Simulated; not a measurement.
# Y2Sb4Ag2, a composed functional: a self-consistent calculation at fixed positions

Program: an electronic-structure code (development build), plane waves with its own PAW datasets. The cell is a known structure type with other elements put in, at an estimated volume. It was generated, and needn't be a real material.

## Input

Lengths are in Å, energies in eV and positions fractional. Keys for the starting density, mixing and convergence are left out.

```yaml
crystal:
  lattice:
    - [4.316973, 0.0, 0.0]
    - [0.0, 4.316973, 0.0]
    - [0.0, 0.0, 10.580409]
  atoms:
    - { symbol: "Y", position: [0.25, 0.25, 0.2651] }
    - { symbol: "Y", position: [0.75, 0.75, 0.7349] }
    - { symbol: Sb, position: [0.25, 0.25, 0.8148] }
    - { symbol: Sb, position: [0.75, 0.75, 0.1852] }
    - { symbol: Ag, position: [0.75, 0.25, 0.0] }
    - { symbol: Ag, position: [0.25, 0.75, 0.0] }
    - { symbol: Sb, position: [0.75, 0.25, 0.5] }
    - { symbol: Sb, position: [0.25, 0.75, 0.5] }
kpoints:
  mp_grid: { grid: [3, 3, 1], shift: [0, 0, 0] }
magnetization:
  spin_polarized: false
scf:
  occupations: { method: gaussian, width: 0.2256 }
hamiltonian:
  pseudopotentials: { kind: paw }
  xc:
    exchange: pbe
    correlation: pbe
    exx: { coeff: 0.368, omega: 0.273 }
basis:
  ecutwfc: 420
```

## Result

The hybrid ran on the mesh above. Its free energy and density were then corrected to a 4×4×2 mesh, by adding the change that a PBE run showed between the two meshes.

- Free energy: -48864.5304 eV per cell, -6108.0663 eV per atom (its zero depends on the PAW datasets)
- Valence electrons: 120
- k-points at the start of the run: 3
- Spin: not polarised

Electrons near each atom are the smooth valence density's integral over a sphere (radii in Å: Y 1.40, Sb 1.40, Ag 1.40). The spheres may overlap, only waves up to 11 Å⁻¹ are summed, and the values aren't ionic charges.

| Atom | Electrons |
|---|---|
| Y 1 | 8.75 |
| Y 2 | 8.75 |
| Sb 3 | 13.22 |
| Sb 4 | 13.22 |
| Ag 5 | 18.09 |
| Ag 6 | 18.09 |
| Sb 7 | 13.11 |
| Sb 8 | 13.11 |

Long-wave Fourier components of the smooth valence density, as its integral over the cell times exp(-iG·r), in electrons:

| h k l | d, Å | Re | Im |
|---|---|---|---|
| 0 0 1 | 10.580 | 17.5 | 0.00 |
| 0 0 2 | 5.290 | 24.4 | 0.00 |
| 0 1 1 | 3.997 | 6.51 | 0.00 |
| 0 1 -1 | 3.997 | -6.51 | 0.00 |
| 1 0 1 | 3.997 | 6.51 | 0.00 |
| 1 0 -1 | 3.997 | -6.51 | 0.00 |
| 0 0 3 | 3.527 | -7.26 | 0.00 |
| 0 1 2 | 3.345 | 16.3 | 0.00 |
| 0 1 -2 | 3.345 | -16.3 | 0.00 |
| 1 0 2 | 3.345 | 16.3 | 0.00 |
| 1 0 -2 | 3.345 | -16.3 | 0.00 |
| 1 1 0 | 3.053 | 15.2 | 0.00 |
| 1 -1 0 | 3.053 | -15.2 | 0.00 |
| 1 1 1 | 2.933 | 1.56 | 0.00 |

This state isn't known to be the ground state.
